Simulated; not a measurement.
# Ba2CoMoO6, a composed functional: a self-consistent calculation at fixed positions

Program: an electronic-structure code (development build), plane waves with its own PAW datasets. The cell is a known structure type with other elements put in, at an estimated volume. It was generated, and needn't be a real material.

## Input

Lengths are in Å, energies in eV and positions fractional. Keys for the starting density, mixing and convergence are left out.

```yaml
crystal:
  lattice:
    - [0.0, 4.080318, 4.080318]
    - [4.080318, 0.0, 4.080318]
    - [4.080318, 4.080318, 0.0]
  atoms:
    - { symbol: Ba, position: [0.25, 0.25, 0.25] }
    - { symbol: Ba, position: [0.75, 0.75, 0.75] }
    - { symbol: Co, position: [0.0, 0.0, 0.0] }
    - { symbol: Mo, position: [0.5, 0.5, 0.5] }
    - { symbol: O, position: [0.7395, 0.2605, 0.2605] }
    - { symbol: O, position: [0.2605, 0.7395, 0.2605] }
    - { symbol: O, position: [0.2605, 0.7395, 0.7395] }
    - { symbol: O, position: [0.7395, 0.2605, 0.7395] }
    - { symbol: O, position: [0.2605, 0.2605, 0.7395] }
    - { symbol: O, position: [0.7395, 0.7395, 0.2605] }
kpoints:
  mp_grid: { grid: [4, 4, 4], shift: [0.0, 0.0, 0.0] }
magnetization:
  spin_polarized: false
scf:
  occupations: { method: fermi_dirac, width: 0.0476 }
  lower_state_search: "off"
hamiltonian:
  pseudopotentials: { kind: paw }
  xc: { exchange: { rpbe: 0.79, rpw86: 0.21 }, correlation: pbe }
basis:
  ecutwfc: 420
```

## Result

- Free energy: -25469.9174 eV per cell, -2546.9917 eV per atom (its zero depends on the PAW datasets)
- Energy extrapolated to zero smearing: -25469.8950 eV per cell
- Valence electrons: 87
- k-points at the start of the run: 8
- Spin: not polarised

Electrons near each atom are the smooth valence density's integral over a sphere (radii in Å: Ba 1.40, Co 1.39, Mo 1.40, O 0.95). The spheres may overlap, only waves up to 11 Å⁻¹ are summed, and the values aren't ionic charges.

| Atom | Electrons |
|---|---|
| Ba 1 | 7.39 |
| Ba 2 | 7.39 |
| Co 3 | 16.49 |
| Mo 4 | 13.47 |
| O 5 | 5.68 |
| O 6 | 5.68 |
| O 7 | 5.68 |
| O 8 | 5.68 |
| O 9 | 5.68 |
| O 10 | 5.68 |

Long-wave Fourier components of the smooth valence density, as its integral over the cell times exp(-iG·r), in electrons:

| h k l | d, Å | Re | Im |
|---|---|---|---|
| 0 0 1 | 4.712 | 2.11 | 0.00 |
| 0 1 0 | 4.712 | 2.11 | 0.00 |
| 1 0 0 | 4.712 | 2.11 | 0.00 |
| 1 1 1 | 4.712 | 2.11 | 0.00 |
| 0 1 1 | 4.080 | 23.5 | 0.00 |
| 1 0 1 | 4.080 | 23.5 | 0.00 |
| 1 1 0 | 4.080 | 23.5 | 0.00 |
| 0 1 -1 | 2.885 | 17.2 | 0.00 |
| 1 0 -1 | 2.885 | 17.2 | 0.00 |
| 1 1 2 | 2.885 | 17.2 | 0.00 |
| 1 2 1 | 2.885 | 17.2 | 0.00 |
| 1 -1 0 | 2.885 | 17.2 | 0.00 |
| 2 1 1 | 2.885 | 17.2 | 0.00 |
| 0 1 2 | 2.461 | 5.74 | 0.00 |

This state isn't known to be the ground state.
